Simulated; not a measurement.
# Rb3Tl, PBEsol: a self-consistent calculation at fixed positions

Program: an electronic-structure code (development build), plane waves with its own PAW datasets. The cell is a known structure type with other elements put in, then strained and with its atoms displaced. It was generated, and needn't be a real material.

## Input

Lengths are in Å, energies in eV and positions fractional. Keys for the starting density, mixing and convergence are left out.

```yaml
crystal:
  lattice:
    - [5.301582, -0.019452, 0.119525]
    - [-0.019452, 5.468446, 0.188876]
    - [0.119525, 0.188876, 5.13574]
  atoms:
    - { symbol: Rb, position: [0.997837, 0.520119, 0.492604] }
    - { symbol: Rb, position: [0.518536, 0.023, 0.483751] }
    - { symbol: Rb, position: [0.45373, 0.529445, 0.964442] }
    - { symbol: Tl, position: [0.987544, 0.957393, 0.978833] }
kpoints:
  mp_grid: { grid: [4, 4, 4], shift: [0.0, 0.0, 0.5] }
magnetization:
  spin_polarized: false
scf:
  occupations: { method: fermi_dirac }
  lower_state_search: "off"
hamiltonian:
  pseudopotentials: { kind: paw }
  xc: pbesol
basis:
  ecutwfc: 420
```

## Result

- Free energy: -20945.4282 eV per cell, -5236.3570 eV per atom (its zero depends on the PAW datasets)
- Energy extrapolated to zero smearing: -20945.3709 eV per cell
- Valence electrons: 40
- k-points at the start of the run: 32
- Spin: not polarised

Electrons near each atom are the smooth valence density's integral over a sphere (radii in Å: Rb 1.40, Tl 1.40). The spheres may overlap, only waves up to 11 Å⁻¹ are summed, and the values aren't ionic charges.

| Atom | Electrons |
|---|---|
| Rb 1 | 7.50 |
| Rb 2 | 7.49 |
| Rb 3 | 7.50 |
| Tl 4 | 11.31 |

Long-wave Fourier components of the smooth valence density, as its integral over the cell times exp(-iG·r), in electrons:

| h k l | d, Å | Re | Im |
|---|---|---|---|
| 0 1 0 | 5.458 | 3.65 | 3.93 |
| 1 0 0 | 5.297 | 4.19 | -0.21 |
| 0 0 1 | 5.122 | 3.69 | 1.84 |
| 0 1 1 | 3.876 | 2.59 | 2.98 |
| 1 -1 0 | 3.820 | 2.53 | -0.11 |
| 1 1 0 | 3.783 | 2.85 | 5.37 |
| 1 0 1 | 3.770 | 3.74 | -1.17 |
| 0 1 -1 | 3.608 | 3.52 | 3.49 |
| 1 0 -1 | 3.600 | 3.00 | -1.69 |
| 1 1 1 | 3.171 | 19.3 | 3.79 |
| 1 -1 -1 | 3.087 | 19.3 | -1.11 |
| 1 -1 1 | 3.038 | 18.4 | 3.60 |
| 1 1 -1 | 2.929 | 18.2 | -1.11 |
| 0 2 0 | 2.729 | 15.6 | -0.12 |

This state isn't known to be the ground state.
